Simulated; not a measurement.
# Ce3GaI3, PBE: a self-consistent calculation at fixed positions

Program: an electronic-structure code (development build), plane waves with its own PAW datasets. The cell is a known structure type with other elements put in, then strained and with its atoms displaced. It was generated, and needn't be a real material.

## Input

Lengths are in Å, energies in eV and positions fractional. Keys for the starting density, mixing and convergence are left out.

```yaml
crystal:
  lattice:
    - [6.218852, 0.056331, -0.186562]
    - [0.056331, 6.367432, 0.094259]
    - [-0.186562, 0.094259, 6.340044]
  atoms:
    - { symbol: Ce, position: [0.501916, 0.493132, 0.99299] }
    - { symbol: Ce, position: [0.01558, 0.506275, 0.501507] }
    - { symbol: Ce, position: [0.512785, 0.994905, 0.511977] }
    - { symbol: Ga, position: [0.505909, 0.497253, 0.501401] }
    - { symbol: I, position: [0.4938, 0.988402, 0.005072] }
    - { symbol: I, position: [0.999201, 0.500964, 0.999034] }
    - { symbol: I, position: [0.986623, 0.004291, 0.495384] }
kpoints:
  mp_grid: { grid: [3, 3, 3], shift: [0.5, 0.5, 0.5] }
magnetization:
  spin_polarized: false
scf:
  occupations: { method: fermi_dirac }
  lower_state_search: "off"
hamiltonian:
  pseudopotentials: { kind: paw }
  xc: pbe
basis:
  ecutwfc: 420
```

## Result

- Free energy: -46054.6770 eV per cell, -6579.2396 eV per atom (its zero depends on the PAW datasets)
- Energy extrapolated to zero smearing: -46054.2206 eV per cell
- Valence electrons: 100
- k-points at the start of the run: 14
- Spin: not polarised

Electrons near each atom are the smooth valence density's integral over a sphere (radii in Å: Ce 1.40, Ga 1.40, I 1.40). The spheres may overlap, only waves up to 11 Å⁻¹ are summed, and the values aren't ionic charges.

| Atom | Electrons |
|---|---|
| Ce 1 | 9.33 |
| Ce 2 | 9.32 |
| Ce 3 | 9.33 |
| Ga 4 | 11.97 |
| I 5 | 15.17 |
| I 6 | 15.19 |
| I 7 | 15.20 |

Long-wave Fourier components of the smooth valence density, as its integral over the cell times exp(-iG·r), in electrons:

| h k l | d, Å | Re | Im |
|---|---|---|---|
| 0 1 0 | 6.364 | -6.56 | 0.84 |
| 0 0 1 | 6.329 | -6.49 | 0.51 |
| 1 0 0 | 6.210 | -6.51 | 1.14 |
| 1 0 -1 | 4.571 | -9.67 | -0.94 |
| 0 1 1 | 4.558 | -9.71 | -0.10 |
| 1 1 0 | 4.488 | -9.44 | 0.71 |
| 0 1 -1 | 4.421 | -9.44 | 1.54 |
| 1 -1 0 | 4.403 | -9.43 | 2.02 |
| 1 0 1 | 4.306 | -9.13 | -2.51 |
| 1 -1 -1 | 3.727 | -27.2 | -1.71 |
| 1 1 -1 | 3.699 | -27.1 | -2.56 |
| 1 1 1 | 3.624 | -27.1 | -2.90 |
| 1 -1 1 | 3.511 | -26.8 | -1.97 |
| 0 2 0 | 3.182 | 56.1 | 1.51 |

This state isn't known to be the ground state.
